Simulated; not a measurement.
# Cs2Y2Cd2Se6, PBE: a self-consistent calculation at fixed positions

Program: an electronic-structure code (development build), plane waves with its own PAW datasets. The cell is disordered. It was generated, and needn't be a real material.

## Input

Lengths are in Å, energies in eV and positions fractional. Keys for the starting density, mixing and convergence are left out.

```yaml
crystal:
  lattice:
    - [7.560969, -0.846068, 0.535354]
    - [-1.240682, 7.93078, -0.287053]
    - [0.445969, 0.233453, 6.653281]
  atoms:
    - { symbol: Cs, position: [0.235498, 0.879431, 0.755253] }
    - { symbol: Cs, position: [0.864996, 0.305775, 0.668141] }
    - { symbol: "Y", position: [0.346097, 0.682607, 0.235216] }
    - { symbol: "Y", position: [0.395352, 0.401464, 0.61833] }
    - { symbol: Cd, position: [0.867649, 0.898565, 0.121722] }
    - { symbol: Cd, position: [0.59115, 0.41621, 0.103908] }
    - { symbol: Se, position: [0.773377, 0.856384, 0.730996] }
    - { symbol: Se, position: [0.925416, 0.697074, 0.432848] }
    - { symbol: Se, position: [0.38448, 0.104795, 0.30085] }
    - { symbol: Se, position: [0.068681, 0.249672, 0.0847] }
    - { symbol: Se, position: [0.627064, 0.961097, 0.432265] }
    - { symbol: Se, position: [0.973053, 0.548874, 0.079408] }
kpoints:
  mp_grid: { grid: [3, 3, 3], shift: [0.0, 0.0, 0.5] }
magnetization:
  spin_polarized: false
scf:
  occupations: { method: fermi_dirac }
  lower_state_search: "off"
hamiltonian:
  pseudopotentials: { kind: paw }
  xc: pbe
basis:
  ecutwfc: 420
```

## Result

- Free energy: -68365.7050 eV per cell, -5697.1421 eV per atom (its zero depends on the PAW datasets)
- Energy extrapolated to zero smearing: -68365.5994 eV per cell
- Valence electrons: 176
- k-points at the start of the run: 14
- Spin: not polarised

Electrons near each atom are the smooth valence density's integral over a sphere (radii in Å: Cs 1.40, Y 1.40, Cd 1.40, Se 1.40). The spheres may overlap, only waves up to 11 Å⁻¹ are summed, and the values aren't ionic charges.

| Atom | Electrons |
|---|---|
| Cs 1 | 6.71 |
| Cs 2 | 6.70 |
| Y 3 | 8.70 |
| Y 4 | 8.65 |
| Cd 5 | 18.66 |
| Cd 6 | 18.66 |
| Se 7 | 14.92 |
| Se 8 | 14.90 |
| Se 9 | 14.89 |
| Se 10 | 14.84 |
| Se 11 | 14.97 |
| Se 12 | 14.97 |

Long-wave Fourier components of the smooth valence density, as its integral over the cell times exp(-iG·r), in electrons:

| h k l | d, Å | Re | Im |
|---|---|---|---|
| 0 1 0 | 7.742 | 6.66 | 12.9 |
| 1 0 0 | 7.287 | 11.9 | 27.0 |
| 0 0 1 | 6.612 | 11.1 | -39.5 |
| 1 -1 0 | 6.192 | 17.5 | -9.82 |
| 1 0 1 | 5.260 | 18.3 | 3.79 |
| 0 1 1 | 5.090 | -24.6 | -12.9 |
| 0 1 -1 | 4.967 | -15.9 | -16.2 |
| 1 -1 1 | 4.748 | -1.68 | 3.67 |
| 1 1 0 | 4.717 | -27.9 | 28.2 |
| 1 0 -1 | 4.599 | 26.2 | -1.79 |
| 1 -1 -1 | 4.321 | 26.9 | -4.26 |
| 1 1 1 | 4.040 | 22.2 | -5.95 |
| 1 -2 0 | 3.872 | 10.2 | 20.8 |
| 0 2 0 | 3.871 | 6.09 | 27.6 |

This state isn't known to be the ground state.
